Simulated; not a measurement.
# ErC2Co3, r2SCAN: a self-consistent calculation at fixed positions

Program: an electronic-structure code (development build), plane waves with its own PAW datasets. The cell is a known structure type with other elements put in, then strained and with its atoms displaced. It was generated, and needn't be a real material.

## Input

Lengths are in Å, energies in eV and positions fractional. Keys for the starting density, mixing and convergence are left out.

```yaml
crystal:
  lattice:
    - [5.046591, -0.059021, 0.072125]
    - [-2.574409, 4.197845, -0.130693]
    - [0.044142, -0.066875, 2.992296]
  atoms:
    - { symbol: Er, position: [0.998436, 0.014702, 0.015574] }
    - { symbol: C, position: [0.339647, 0.657113, 0.975533] }
    - { symbol: C, position: [0.675205, 0.350772, 0.972335] }
    - { symbol: Co, position: [0.495357, 0.010845, 0.526456] }
    - { symbol: Co, position: [0.519262, 0.485463, 0.50146] }
    - { symbol: Co, position: [0.016498, 0.521277, 0.481287] }
kpoints:
  mp_grid: { grid: [4, 4, 6], shift: [0.5, 0.0, 0.5] }
magnetization:
  spin_polarized: false
scf:
  occupations: { method: gaussian, width: 0.0338 }
  lower_state_search: standard
hamiltonian:
  pseudopotentials: { kind: paw }
  xc: r2scan
basis:
  ecutwfc: 500
```

## Result

- Free energy: -27993.5492 eV per cell, -4665.5915 eV per atom (its zero depends on the PAW datasets)
- Energy extrapolated to zero smearing: -27993.5422 eV per cell
- Valence electrons: 81
- k-points at the start of the run: 48
- Spin: not polarised

Electrons near each atom are the smooth valence density's integral over a sphere (radii in Å: Er 1.40, C 1.06, Co 1.39). The spheres may overlap, only waves up to 11 Å⁻¹ are summed, and the values aren't ionic charges.

| Atom | Electrons |
|---|---|
| Er 1 | 20.17 |
| C 2 | 3.77 |
| C 3 | 3.91 |
| Co 4 | 17.51 |
| Co 5 | 17.59 |
| Co 6 | 17.47 |

Long-wave Fourier components of the smooth valence density, as its integral over the cell times exp(-iG·r), in electrons:

| h k l | d, Å | Re | Im |
|---|---|---|---|
| 1 -1 0 | 4.359 | 0.03 | -3.10 |
| 1 0 0 | 4.271 | 0.01 | 0.13 |
| 0 1 0 | 4.164 | -0.42 | -1.89 |
| 0 0 1 | 2.989 | -18.6 | 0.11 |
| 2 -1 0 | 2.522 | 5.42 | 7.24 |
| 1 -1 1 | 2.522 | 22.8 | 3.26 |
| 0 1 -1 | 2.481 | 21.5 | -2.33 |
| 1 -2 0 | 2.456 | 4.95 | 5.77 |
| 1 0 1 | 2.450 | 21.6 | -4.49 |
| 1 0 -1 | 2.448 | 21.9 | 5.15 |
| 1 -1 -1 | 2.412 | 21.4 | 6.95 |
| 1 1 0 | 2.409 | 4.78 | 1.48 |
| 0 1 1 | 2.379 | 21.3 | 0.72 |
| 2 -2 0 | 2.179 | 38.8 | 0.66 |

This state isn't known to be the ground state.
